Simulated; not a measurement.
# O8Ni2Mn4, PBE: a self-consistent calculation at fixed positions

Program: an electronic-structure code (development build), plane waves with its own PAW datasets. The cell is strained, with displaced atoms. It was generated, and needn't be a real material.

## Input

Lengths are in Å, energies in eV and positions fractional. Keys for the starting density, mixing and convergence are left out.

```yaml
crystal:
  lattice:
    - [-0.02317, 4.210106, 4.246151]
    - [4.271282, -0.033572, 4.256553]
    - [4.244283, 4.193511, -0.006574]
  atoms:
    - { symbol: O, position: [0.388335, 0.414063, 0.372206] }
    - { symbol: O, position: [0.422132, 0.872895, 0.865839] }
    - { symbol: O, position: [0.390174, 0.398357, 0.848044] }
    - { symbol: O, position: [0.888323, 0.395799, 0.848942] }
    - { symbol: O, position: [0.846954, 0.382902, 0.403347] }
    - { symbol: O, position: [0.837409, 0.849567, 0.88962] }
    - { symbol: O, position: [0.388024, 0.874201, 0.370026] }
    - { symbol: O, position: [0.869243, 0.868347, 0.400531] }
    - { symbol: Ni, position: [0.974785, 0.026207, 0.980129] }
    - { symbol: Ni, position: [0.239146, 0.25886, 0.234332] }
    - { symbol: Mn, position: [0.639613, 0.604048, 0.598857] }
    - { symbol: Mn, position: [0.144959, 0.586469, 0.628082] }
    - { symbol: Mn, position: [0.611325, 0.634923, 0.116453] }
    - { symbol: Mn, position: [0.608361, 0.117235, 0.629099] }
kpoints:
  mp_grid: { grid: [4, 4, 4], shift: [0.5, 0.0, 0.0] }
magnetization:
  spin_polarized: false
scf:
  occupations: { method: fermi_dirac }
  lower_state_search: "off"
hamiltonian:
  pseudopotentials: { kind: paw }
  xc: pbe
basis:
  ecutwfc: 420
```

## Result

- Free energy: -31808.1906 eV per cell, -2272.0136 eV per atom (its zero depends on the PAW datasets)
- Energy extrapolated to zero smearing: -31807.8030 eV per cell
- Valence electrons: 144
- k-points at the start of the run: 32
- Spin: not polarised

Electrons near each atom are the smooth valence density's integral over a sphere (radii in Å: O 0.95, Ni 1.38, Mn 1.40). The spheres may overlap, only waves up to 11 Å⁻¹ are summed, and the values aren't ionic charges.

| Atom | Electrons |
|---|---|
| O 1 | 5.69 |
| O 2 | 5.66 |
| O 3 | 5.66 |
| O 4 | 5.66 |
| O 5 | 5.68 |
| O 6 | 5.64 |
| O 7 | 5.58 |
| O 8 | 5.57 |
| Ni 9 | 17.70 |
| Ni 10 | 17.84 |
| Mn 11 | 15.18 |
| Mn 12 | 15.06 |
| Mn 13 | 15.28 |
| Mn 14 | 14.96 |

Long-wave Fourier components of the smooth valence density, as its integral over the cell times exp(-iG·r), in electrons:

| h k l | d, Å | Re | Im |
|---|---|---|---|
| 0 1 0 | 4.932 | -7.95 | -0.01 |
| 1 0 0 | 4.916 | -6.60 | 6.08 |
| 0 0 1 | 4.890 | -3.35 | 5.61 |
| 1 1 1 | 4.880 | -6.22 | -4.13 |
| 0 1 1 | 4.269 | 7.56 | -0.73 |
| 1 1 0 | 4.255 | -4.29 | -0.93 |
| 1 0 1 | 4.218 | -0.55 | 1.70 |
| 1 -1 0 | 3.018 | 26.9 | 10.2 |
| 1 2 1 | 3.015 | 28.2 | -2.73 |
| 1 0 -1 | 3.012 | 27.1 | -0.78 |
| 0 1 -1 | 3.002 | 26.2 | -0.95 |
| 2 1 1 | 2.990 | 27.3 | 8.25 |
| 1 1 2 | 2.983 | 27.2 | 2.51 |
| 0 2 1 | 2.581 | 14.9 | 26.5 |

This state isn't known to be the ground state.
